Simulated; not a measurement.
# N4H8MnBr2, PBE: a self-consistent calculation at fixed positions

Program: an electronic-structure code (development build), plane waves with its own PAW datasets. The cell is a known structure type with other elements put in, then strained and with its atoms displaced. It was generated, and needn't be a real material.

## Input

Lengths are in Å, energies in eV and positions fractional. Keys for the starting density, mixing and convergence are left out.

```yaml
crystal:
  lattice:
    - [4.560906, 4.139798, -0.137728]
    - [4.488663, -4.057904, -0.013747]
    - [1.211572, 0.074327, -4.443954]
  atoms:
    - { symbol: "N", position: [0.225719, 0.845861, 0.633033] }
    - { symbol: "N", position: [0.151489, 0.75088, 0.389104] }
    - { symbol: "N", position: [0.739662, 0.141431, 0.401644] }
    - { symbol: "N", position: [0.863921, 0.247522, 0.586269] }
    - { symbol: H, position: [0.341992, 0.99747, 0.486697] }
    - { symbol: H, position: [0.00822, 0.666818, 0.519251] }
    - { symbol: H, position: [0.664658, 0.009169, 0.523999] }
    - { symbol: H, position: [0.97464, 0.327252, 0.467267] }
    - { symbol: Mn, position: [0.988354, 0.998257, 0.000454] }
    - { symbol: Br, position: [0.276664, 0.288247, 0.000552] }
    - { symbol: Br, position: [0.717521, 0.704062, 0.993958] }
    - { symbol: H, position: [0.377134, 0.715733, 0.700627] }
    - { symbol: H, position: [0.274423, 0.631247, 0.295989] }
    - { symbol: H, position: [0.622108, 0.267327, 0.291356] }
    - { symbol: H, position: [0.739977, 0.377636, 0.713033] }
kpoints:
  mp_grid: { grid: [3, 3, 4], shift: [0.0, 0.5, 0.0] }
magnetization:
  spin_polarized: false
scf:
  occupations: { method: gaussian, width: 0.2093 }
  lower_state_search: "off"
hamiltonian:
  pseudopotentials: { kind: paw }
  xc: pbe
total_charge: 1
basis:
  ecutwfc: 420
```

## Result

- Free energy: -11131.4115 eV per cell, -742.0941 eV per atom (its zero depends on the PAW datasets)
- Energy extrapolated to zero smearing: -11131.2595 eV per cell
- Valence electrons: 56
- k-points at the start of the run: 19
- Spin: not polarised

Electrons near each atom are the smooth valence density's integral over a sphere (radii in Å: N 1.02, H 0.66, Mn 1.40, Br 1.40). The spheres may overlap, only waves up to 11 Å⁻¹ are summed, and the values aren't ionic charges.

| Atom | Electrons |
|---|---|
| N 1 | 4.97 |
| N 2 | 5.20 |
| N 3 | 5.24 |
| N 4 | 5.29 |
| H 5 | 0.67 |
| H 6 | 0.88 |
| H 7 | 1.03 |
| H 8 | 1.23 |
| Mn 9 | 13.88 |
| Br 10 | 5.96 |
| Br 11 | 5.98 |
| H 12 | 0.66 |
| H 13 | 0.85 |
| H 14 | 0.76 |
| H 15 | 0.70 |

Long-wave Fourier components of the smooth valence density, as its integral over the cell times exp(-iG·r), in electrons:

| h k l | d, Å | Re | Im |
|---|---|---|---|
| 1 0 0 | 5.990 | 16.7 | 0.80 |
| 0 1 0 | 5.935 | 15.4 | 0.23 |
| 0 0 1 | 4.422 | 5.25 | 0.27 |
| 1 1 0 | 4.345 | 18.0 | 1.37 |
| 1 -1 0 | 4.097 | 4.94 | 0.64 |
| 1 0 1 | 3.987 | 6.67 | 0.47 |
| 0 1 1 | 3.874 | 5.41 | 0.88 |
| 1 1 1 | 3.650 | 2.24 | 0.34 |
| 0 1 -1 | 3.289 | 5.73 | 0.63 |
| 1 0 -1 | 3.242 | 4.68 | -0.26 |
| 1 -1 1 | 3.050 | 26.1 | 0.45 |
| 2 0 0 | 2.995 | -3.58 | 0.27 |
| 0 2 0 | 2.967 | -3.61 | -0.43 |
| 1 -1 -1 | 2.962 | 24.6 | -0.25 |

This state isn't known to be the ground state.
